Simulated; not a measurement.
# NCH5, r2SCAN: a self-consistent calculation at fixed positions

Program: an electronic-structure code (development build), plane waves with its own PAW datasets. The system is an isolated atom, molecule or cluster in a periodic box.

## Input

Lengths are in Å, energies in eV and positions fractional. Keys for the starting density, mixing and convergence are left out.

```yaml
crystal:
  lattice:
    - [13.694605, 0.0, 0.0]
    - [0.0, 14.544135, 0.0]
    - [0.0, 0.0, 13.463207]
  atoms:
    - { symbol: "N", position: [0.529387657, 0.551323802, 0.538488664] }
    - { symbol: C, position: [0.498665735, 0.463147522, 0.491544379] }
    - { symbol: H, position: [0.463087732, 0.581216741, 0.555857324] }
    - { symbol: H, position: [0.555239632, 0.588866257, 0.487754953] }
    - { symbol: H, position: [0.436637974, 0.465429479, 0.454664891] }
    - { symbol: H, position: [0.563362026, 0.44526821, 0.444142676] }
    - { symbol: H, position: [0.491948723, 0.411133743, 0.54706269] }
kpoints:
  mp_grid: { grid: [1, 1, 1], shift: [0.0, 0.0, 0.0] }
magnetization:
  spin_polarized: false
scf:
  occupations: { method: fixed }
  lower_state_search: "off"
hamiltonian:
  pseudopotentials: { kind: paw }
  xc: r2scan
basis:
  ecutwfc: 500
```

## Result

- Free energy: -716.7684 eV per cell, -102.3955 eV per atom (its zero depends on the PAW datasets)
- Valence electrons: 14
- k-points at the start of the run: 1
- Spin: not polarised

Electrons near each atom are the smooth valence density's integral over a sphere (radii in Å: N 1.02, C 1.06, H 0.66). The spheres may overlap, only waves up to 11 Å⁻¹ are summed, and the values aren't ionic charges.

| Atom | Electrons |
|---|---|
| N 1 | 5.51 |
| C 2 | 4.78 |
| H 3 | 0.95 |
| H 4 | 1.13 |
| H 5 | 1.04 |
| H 6 | 0.85 |
| H 7 | 0.92 |

Long-wave Fourier components of the smooth valence density, as its integral over the cell times exp(-iG·r), in electrons:

| h k l | d, Å | Re | Im |
|---|---|---|---|
| 0 1 0 | 14.544 | -12.9 | 0.58 |
| 1 0 0 | 13.695 | -13.4 | 1.02 |
| 0 0 1 | 13.463 | -13.3 | 1.01 |
| 1 1 0 | 9.970 | 12.0 | -1.48 |
| 1 -1 0 | 9.970 | 12.7 | -0.38 |
| 0 1 1 | 9.880 | 11.7 | -1.43 |
| 0 1 -1 | 9.880 | 12.8 | 0.34 |
| 1 0 1 | 9.601 | 12.6 | -1.95 |
| 1 0 -1 | 9.601 | 12.9 | 0.03 |
| 1 1 1 | 8.012 | -10.7 | 2.18 |
| 1 1 -1 | 8.012 | -12.1 | 0.58 |
| 1 -1 1 | 8.012 | -12.5 | 1.31 |
| 1 -1 -1 | 8.012 | -11.7 | -0.59 |
| 0 2 0 | 7.272 | 9.92 | -0.98 |

This state isn't known to be the ground state.
